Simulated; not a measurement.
# K2Lu2Cd2Te6, a composed functional: a self-consistent calculation at fixed positions

Program: an electronic-structure code (development build), plane waves with its own PAW datasets. The cell is a known structure type with other elements put in, then strained and with its atoms displaced. It was generated, and needn't be a real material.

## Input

Lengths are in Å, energies in eV and positions fractional. Keys for the starting density, mixing and convergence are left out.

```yaml
crystal:
  lattice:
    - [4.343936, -0.215214, -0.150792]
    - [2.579756, -8.305524, 0.012193]
    - [0.39605, 0.121411, -11.288903]
  atoms:
    - { symbol: K, position: [0.77043, 0.500359, 0.2483] }
    - { symbol: K, position: [0.220924, 0.48615, 0.758296] }
    - { symbol: Lu, position: [0.012283, 0.997121, 0.506348] }
    - { symbol: Lu, position: [0.990555, 0.004249, 0.992571] }
    - { symbol: Cd, position: [0.471202, 0.080502, 0.245174] }
    - { symbol: Cd, position: [0.526024, 0.92808, 0.738054] }
    - { symbol: Te, position: [0.393994, 0.251031, 0.456741] }
    - { symbol: Te, position: [0.634172, 0.748632, 0.965536] }
    - { symbol: Te, position: [0.619444, 0.750106, 0.543153] }
    - { symbol: Te, position: [0.374359, 0.2583, 0.03931] }
    - { symbol: Te, position: [0.071179, 0.884608, 0.257169] }
    - { symbol: Te, position: [0.960716, 0.122853, 0.762428] }
kpoints:
  mp_grid: { grid: [5, 3, 2], shift: [0.5, 0.5, 0.0] }
magnetization:
  spin_polarized: false
scf:
  occupations: { method: cold, width: 0.0411 }
  lower_state_search: "off"
hamiltonian:
  pseudopotentials: { kind: paw }
  xc: { exchange: { rpbe: 0.31, pbe: 0.69 }, correlation: pbe }
basis:
  ecutwfc: 420
```

## Result

- Free energy: -90971.1976 eV per cell, -7580.9331 eV per atom (its zero depends on the PAW datasets)
- Energy extrapolated to zero smearing: -90971.1976 eV per cell
- Valence electrons: 204
- k-points at the start of the run: 16
- Spin: not polarised

Electrons near each atom are the smooth valence density's integral over a sphere (radii in Å: K 1.40, Lu 1.40, Cd 1.40, Te 1.40). The spheres may overlap, only waves up to 11 Å⁻¹ are summed, and the values aren't ionic charges.

| Atom | Electrons |
|---|---|
| K 1 | 7.80 |
| K 2 | 7.80 |
| Lu 3 | 22.84 |
| Lu 4 | 22.86 |
| Cd 5 | 18.89 |
| Cd 6 | 18.95 |
| Te 7 | 14.21 |
| Te 8 | 14.18 |
| Te 9 | 14.26 |
| Te 10 | 14.22 |
| Te 11 | 14.29 |
| Te 12 | 14.38 |

Long-wave Fourier components of the smooth valence density, as its integral over the cell times exp(-iG·r), in electrons:

| h k l | d, Å | Re | Im |
|---|---|---|---|
| 0 0 1 | 11.265 | 0.48 | 1.50 |
| 0 1 0 | 8.166 | 84.5 | -2.27 |
| 0 1 -1 | 6.697 | 9.30 | -5.04 |
| 0 1 1 | 6.529 | -12.6 | -0.84 |
| 0 0 2 | 5.633 | 15.1 | -0.17 |
| 0 1 -2 | 4.696 | 3.22 | 2.82 |
| 0 1 2 | 4.580 | 9.39 | 1.05 |
| 1 1 0 | 4.284 | -3.73 | -1.33 |
| 1 1 1 | 4.091 | 14.5 | 1.40 |
| 0 2 0 | 4.083 | 24.8 | 0.86 |
| 1 0 0 | 4.076 | -1.67 | -1.62 |
| 1 0 1 | 3.927 | -6.24 | 5.66 |
| 1 1 -1 | 3.922 | -15.4 | 2.55 |
| 0 2 -1 | 3.872 | 2.84 | -5.81 |

This state isn't known to be the ground state.
